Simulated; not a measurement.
# K3GaCl6, PBE: a self-consistent calculation at fixed positions

Program: an electronic-structure code (development build), plane waves with its own PAW datasets. The cell is a known structure type with other elements put in, at an estimated volume. It was generated, and needn't be a real material.

## Input

Lengths are in Å, energies in eV and positions fractional. Keys for the starting density, mixing and convergence are left out.

```yaml
crystal:
  lattice:
    - [0.0, 4.902874, 4.902874]
    - [4.902874, 0.0, 4.902874]
    - [4.902874, 4.902874, 0.0]
  atoms:
    - { symbol: K, position: [0.25, 0.25, 0.25] }
    - { symbol: K, position: [0.75, 0.75, 0.75] }
    - { symbol: K, position: [0.0, 0.0, 0.0] }
    - { symbol: Ga, position: [0.5, 0.5, 0.5] }
    - { symbol: Cl, position: [0.7098, 0.2902, 0.2902] }
    - { symbol: Cl, position: [0.2902, 0.7098, 0.2902] }
    - { symbol: Cl, position: [0.2902, 0.7098, 0.7098] }
    - { symbol: Cl, position: [0.7098, 0.2902, 0.7098] }
    - { symbol: Cl, position: [0.2902, 0.2902, 0.7098] }
    - { symbol: Cl, position: [0.7098, 0.7098, 0.2902] }
kpoints:
  mp_grid: { grid: [3, 3, 3], shift: [0.0, 0.0, 0.0] }
magnetization:
  spin_polarized: false
scf:
  occupations: { method: fermi_dirac }
  lower_state_search: "off"
hamiltonian:
  pseudopotentials: { kind: paw }
  xc: pbe
basis:
  ecutwfc: 420
```

## Result

- Free energy: -14884.0640 eV per cell, -1488.4064 eV per atom (its zero depends on the PAW datasets)
- Energy extrapolated to zero smearing: -14884.0640 eV per cell
- Valence electrons: 82
- k-points at the start of the run: 4
- Spin: not polarised

Electrons near each atom are the smooth valence density's integral over a sphere (radii in Å: K 1.40, Ga 1.40, Cl 1.28). The spheres may overlap, only waves up to 11 Å⁻¹ are summed, and the values aren't ionic charges.

| Atom | Electrons |
|---|---|
| K 1 | 7.79 |
| K 2 | 7.79 |
| K 3 | 7.95 |
| Ga 4 | 14.16 |
| Cl 5 | 6.46 |
| Cl 6 | 6.46 |
| Cl 7 | 6.46 |
| Cl 8 | 6.46 |
| Cl 9 | 6.46 |
| Cl 10 | 6.46 |

Long-wave Fourier components of the smooth valence density, as its integral over the cell times exp(-iG·r), in electrons:

| h k l | d, Å | Re | Im |
|---|---|---|---|
| 0 0 1 | 5.661 | -12.8 | 0.00 |
| 0 1 0 | 5.661 | -12.8 | 0.00 |
| 1 0 0 | 5.661 | -12.8 | 0.00 |
| 1 1 1 | 5.661 | -12.8 | 0.00 |
| 0 1 1 | 4.903 | 16.5 | 0.00 |
| 1 0 1 | 4.903 | 16.5 | 0.00 |
| 1 1 0 | 4.903 | 16.5 | 0.00 |
| 0 1 -1 | 3.467 | 20.2 | 0.00 |
| 1 0 -1 | 3.467 | 20.2 | 0.00 |
| 1 1 2 | 3.467 | 20.2 | 0.00 |
| 1 2 1 | 3.467 | 20.2 | 0.00 |
| 1 -1 0 | 3.467 | 20.2 | 0.00 |
| 2 1 1 | 3.467 | 20.2 | 0.00 |
| 0 1 2 | 2.957 | -2.63 | 0.00 |

This state isn't known to be the ground state.
